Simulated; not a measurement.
# AlAs, r2SCAN: a self-consistent calculation at fixed positions

Program: an electronic-structure code (development build), plane waves with its own PAW datasets. The cell is a crystal's, with a point defect. It was generated, and needn't be a real material.

## Input

Lengths are in Å, energies in eV and positions fractional. Keys for the starting density, mixing and convergence are left out.

```yaml
crystal:
  lattice:
    - [0.000682, 2.75904, 2.752226]
    - [2.783229, 0.003165, 2.749743]
    - [2.792073, 2.765401, -0.005679]
  atoms:
    - { symbol: Al, position: [0.005995, 0.044214, 0.957333] }
    - { symbol: As, position: [0.332616, 0.158665, 0.232375] }
kpoints:
  mp_grid: { grid: [6, 6, 6], shift: [0.0, 0.5, 0.5] }
magnetization:
  spin_polarized: false
scf:
  occupations: { method: fermi_dirac }
  lower_state_search: "off"
hamiltonian:
  pseudopotentials: { kind: paw }
  xc: r2scan
basis:
  ecutwfc: 500
```

## Result

- Free energy: -5405.4732 eV per cell, -2702.7366 eV per atom (its zero depends on the PAW datasets)
- Energy extrapolated to zero smearing: -5405.4729 eV per cell
- Valence electrons: 18
- k-points at the start of the run: 108
- Spin: not polarised

Electrons near each atom are the smooth valence density's integral over a sphere (radii in Å: Al 1.40, As 1.40). The spheres may overlap, only waves up to 11 Å⁻¹ are summed, and the values aren't ionic charges.

| Atom | Electrons |
|---|---|
| Al 1 | 2.41 |
| As 2 | 14.53 |

Long-wave Fourier components of the smooth valence density, as its integral over the cell times exp(-iG·r), in electrons:

| h k l | d, Å | Re | Im |
|---|---|---|---|
| 0 0 1 | 3.203 | 1.77 | -10.4 |
| 1 1 1 | 3.195 | -1.15 | 10.5 |
| 1 0 0 | 3.193 | -4.68 | -9.26 |
| 0 1 0 | 3.190 | 6.30 | -9.02 |
| 0 1 1 | 2.787 | -7.13 | -6.10 |
| 1 0 1 | 2.761 | -8.46 | 3.87 |
| 1 1 0 | 2.754 | -9.23 | -0.61 |
| 1 1 2 | 1.965 | 6.56 | 1.87 |
| 1 0 -1 | 1.962 | 5.43 | -4.02 |
| 1 -1 0 | 1.958 | 3.13 | -6.18 |
| 1 2 1 | 1.956 | 5.09 | 4.70 |
| 0 1 -1 | 1.951 | 6.16 | 3.12 |
| 2 1 1 | 1.948 | 6.25 | -2.36 |
| 0 1 2 | 1.681 | -4.36 | 3.86 |

This state isn't known to be the ground state.
